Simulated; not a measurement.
# I4Nb4Se4, PBE: a self-consistent calculation at fixed positions

Program: an electronic-structure code (development build), plane waves with its own PAW datasets. The cell is strained, with displaced atoms. It was generated, and needn't be a real material.

## Input

Lengths are in Å, energies in eV and positions fractional. Keys for the starting density, mixing and convergence are left out.

```yaml
crystal:
  lattice:
    - [0.007188, 5.474067, 5.395989]
    - [5.430512, 0.08141, 5.321767]
    - [5.430989, 5.400322, 0.080932]
  atoms:
    - { symbol: I, position: [0.125488, 0.122328, 0.119597] }
    - { symbol: I, position: [0.617061, 0.129223, 0.110274] }
    - { symbol: I, position: [0.120656, 0.115355, 0.620512] }
    - { symbol: I, position: [0.129239, 0.624363, 0.127418] }
    - { symbol: Nb, position: [0.400234, 0.420366, 0.394162] }
    - { symbol: Nb, position: [0.790697, 0.399577, 0.42137] }
    - { symbol: Nb, position: [0.401799, 0.401346, 0.79543] }
    - { symbol: Nb, position: [0.412615, 0.780173, 0.410649] }
    - { symbol: Se, position: [0.631682, 0.624174, 0.644118] }
    - { symbol: Se, position: [0.104778, 0.615183, 0.646231] }
    - { symbol: Se, position: [0.638557, 0.645624, 0.089561] }
    - { symbol: Se, position: [0.63157, 0.103252, 0.623828] }
kpoints:
  mp_grid: { grid: [3, 3, 3], shift: [0.5, 0.0, 0.5] }
magnetization:
  spin_polarized: false
scf:
  occupations: { method: fermi_dirac }
  lower_state_search: "off"
hamiltonian:
  pseudopotentials: { kind: paw }
  xc: pbe
basis:
  ecutwfc: 420
```

## Result

- Free energy: -70145.7483 eV per cell, -5845.4790 eV per atom (its zero depends on the PAW datasets)
- Energy extrapolated to zero smearing: -70145.6241 eV per cell
- Valence electrons: 184
- k-points at the start of the run: 14
- Spin: not polarised

Electrons near each atom are the smooth valence density's integral over a sphere (radii in Å: I 1.40, Nb 1.40, Se 1.40). The spheres may overlap, only waves up to 11 Å⁻¹ are summed, and the values aren't ionic charges.

| Atom | Electrons |
|---|---|
| I 1 | 15.10 |
| I 2 | 15.14 |
| I 3 | 15.14 |
| I 4 | 15.12 |
| Nb 5 | 11.41 |
| Nb 6 | 11.43 |
| Nb 7 | 11.51 |
| Nb 8 | 11.45 |
| Se 9 | 15.27 |
| Se 10 | 15.22 |
| Se 11 | 15.11 |
| Se 12 | 15.17 |

Long-wave Fourier components of the smooth valence density, as its integral over the cell times exp(-iG·r), in electrons:

| h k l | d, Å | Re | Im |
|---|---|---|---|
| 1 1 1 | 6.278 | -21.6 | 7.87 |
| 1 0 0 | 6.267 | -21.5 | -5.84 |
| 0 0 1 | 6.152 | -18.4 | -1.89 |
| 0 1 0 | 6.151 | -22.2 | -5.16 |
| 0 1 1 | 5.427 | 10.5 | -0.75 |
| 1 0 1 | 5.395 | 5.89 | -0.74 |
| 1 1 0 | 5.317 | 9.33 | -0.17 |
| 2 1 1 | 3.843 | 4.17 | -1.74 |
| 1 1 2 | 3.829 | 4.18 | -2.30 |
| 1 -1 0 | 3.823 | 5.01 | 2.14 |
| 1 2 1 | 3.800 | 5.26 | 1.78 |
| 1 0 -1 | 3.796 | 5.56 | -0.49 |
| 0 1 -1 | 3.733 | 4.83 | 3.17 |
| 2 1 2 | 3.279 | 0.83 | 3.13 |

This state isn't known to be the ground state.
